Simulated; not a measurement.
# CrKP2S7, a composed functional: a self-consistent calculation at fixed positions

Program: an electronic-structure code (development build), plane waves with its own PAW datasets. The cell is strained, with displaced atoms. It was generated, and needn't be a real material.

## Input

Lengths are in Å, energies in eV and positions fractional. Keys for the starting density, mixing and convergence are left out.

```yaml
crystal:
  lattice:
    - [4.355479, 4.820969, -0.060799]
    - [4.26322, -4.739011, 0.02673]
    - [0.911127, 0.065449, -6.32825]
  atoms:
    - { symbol: Cr, position: [0.504128, 0.496696, 0.003301] }
    - { symbol: K, position: [0.096927, 0.903461, 0.502793] }
    - { symbol: P, position: [0.0489, 0.351169, 0.922735] }
    - { symbol: P, position: [0.643008, 0.946672, 0.078748] }
    - { symbol: S, position: [0.820807, 0.477786, 0.762386] }
    - { symbol: S, position: [0.526791, 0.181044, 0.225498] }
    - { symbol: S, position: [0.511257, 0.858671, 0.82861] }
    - { symbol: S, position: [0.146607, 0.492115, 0.183556] }
    - { symbol: S, position: [0.313274, 0.372789, 0.719327] }
    - { symbol: S, position: [0.629264, 0.687426, 0.280499] }
    - { symbol: S, position: [0.980468, 0.023963, 0.999006] }
kpoints:
  mp_grid: { grid: [3, 3, 3], shift: [0.0, 0.5, 0.0] }
magnetization:
  spin_polarized: false
scf:
  occupations: { method: fermi_dirac }
  lower_state_search: "off"
hamiltonian:
  pseudopotentials: { kind: paw }
  xc: { exchange: rpbe, correlation: lyp }
total_charge: 2
basis:
  ecutwfc: 420
```

## Result

- Free energy: -12807.2691 eV per cell, -1164.2972 eV per atom (its zero depends on the PAW datasets)
- Energy extrapolated to zero smearing: -12807.1599 eV per cell
- Valence electrons: 73
- k-points at the start of the run: 14
- Spin: not polarised

Electrons near each atom are the smooth valence density's integral over a sphere (radii in Å: Cr 1.40, K 1.40, P 1.39, S 1.32). The spheres may overlap, only waves up to 11 Å⁻¹ are summed, and the values aren't ionic charges.

| Atom | Electrons |
|---|---|
| Cr 1 | 13.19 |
| K 2 | 7.77 |
| P 3 | 5.39 |
| P 4 | 5.60 |
| S 5 | 5.28 |
| S 6 | 5.40 |
| S 7 | 5.37 |
| S 8 | 5.26 |
| S 9 | 5.34 |
| S 10 | 5.38 |
| S 11 | 5.40 |

Long-wave Fourier components of the smooth valence density, as its integral over the cell times exp(-iG·r), in electrons:

| h k l | d, Å | Re | Im |
|---|---|---|---|
| 1 0 0 | 6.414 | -10.1 | -0.83 |
| 0 0 1 | 6.324 | 20.2 | -0.24 |
| 0 1 0 | 6.311 | -9.96 | 0.92 |
| 1 0 1 | 4.806 | -10.6 | 9.16 |
| 1 -1 0 | 4.779 | 14.2 | 3.20 |
| 0 1 1 | 4.699 | -9.51 | -8.17 |
| 0 1 -1 | 4.266 | -13.2 | -2.29 |
| 1 1 0 | 4.263 | 6.12 | -0.11 |
| 1 0 -1 | 4.251 | -14.1 | 1.44 |
| 1 -1 1 | 3.846 | 7.30 | 11.6 |
| 1 1 1 | 3.801 | 9.07 | -0.32 |
| 1 -1 -1 | 3.780 | 6.77 | 11.6 |
| 1 1 -1 | 3.317 | -2.28 | 0.03 |
| 2 0 0 | 3.207 | 16.1 | -10.4 |

This state isn't known to be the ground state.
